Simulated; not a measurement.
# P2K2, r2SCAN: a self-consistent calculation at fixed positions

Program: an electronic-structure code (development build), plane waves with its own PAW datasets. The cell is a known structure type with other elements put in, at an estimated volume. It was generated, and needn't be a real material.

## Input

Lengths are in Å, energies in eV and positions fractional. Keys for the starting density, mixing and convergence are left out.

```yaml
crystal:
  lattice:
    - [0.0, 4.466095, 0.0]
    - [4.253929, -2.233048, 0.0]
    - [2.896544, 2.233048, -8.401775]
  atoms:
    - { symbol: P, position: [0.5, 0.75, 0.75] }
    - { symbol: P, position: [0.5, 0.25, 0.25] }
    - { symbol: K, position: [0.0, 0.0, 0.0] }
    - { symbol: K, position: [0.0, 0.5, 0.5] }
kpoints:
  mp_grid: { grid: [5, 5, 2], shift: [0.0, 0.0, 0.0] }
magnetization:
  spin_polarized: false
scf:
  occupations: { method: fermi_dirac }
  lower_state_search: "off"
hamiltonian:
  pseudopotentials: { kind: paw }
  xc: r2scan
basis:
  ecutwfc: 500
```

## Result

- Free energy: -4600.3406 eV per cell, -1150.0851 eV per atom (its zero depends on the PAW datasets)
- Energy extrapolated to zero smearing: -4600.1667 eV per cell
- Valence electrons: 28
- k-points at the start of the run: 26
- Spin: not polarised

Electrons near each atom are the smooth valence density's integral over a sphere (radii in Å: P 1.39, K 1.40). The spheres may overlap, only waves up to 11 Å⁻¹ are summed, and the values aren't ionic charges.

| Atom | Electrons |
|---|---|
| P 1 | 3.92 |
| P 2 | 3.92 |
| K 3 | 7.82 |
| K 4 | 7.82 |

Long-wave Fourier components of the smooth valence density, as its integral over the cell times exp(-iG·r), in electrons:

| h k l | d, Å | Re | Im |
|---|---|---|---|
| 0 0 2 | 4.201 | 6.82 | 0.00 |
| 0 1 1 | 4.199 | 6.83 | 0.00 |
| 1 -1 1 | 3.677 | 6.79 | 0.00 |
| 1 0 0 | 3.677 | 6.79 | 0.00 |
| 1 -1 -1 | 3.471 | 15.9 | 0.00 |
| 1 0 2 | 3.471 | 15.9 | 0.00 |
| 0 1 -1 | 3.240 | 14.6 | 0.00 |
| 0 1 3 | 2.758 | 11.8 | 0.00 |
| 1 0 -2 | 2.369 | 9.33 | 0.00 |
| 1 -1 3 | 2.369 | 9.33 | 0.00 |
| 1 -2 0 | 2.368 | 9.33 | 0.00 |
| 1 1 1 | 2.368 | 9.32 | 0.00 |
| 2 -1 1 | 2.233 | 8.55 | 0.00 |
| 1 0 4 | 2.207 | 6.00 | 0.00 |

This state isn't known to be the ground state.
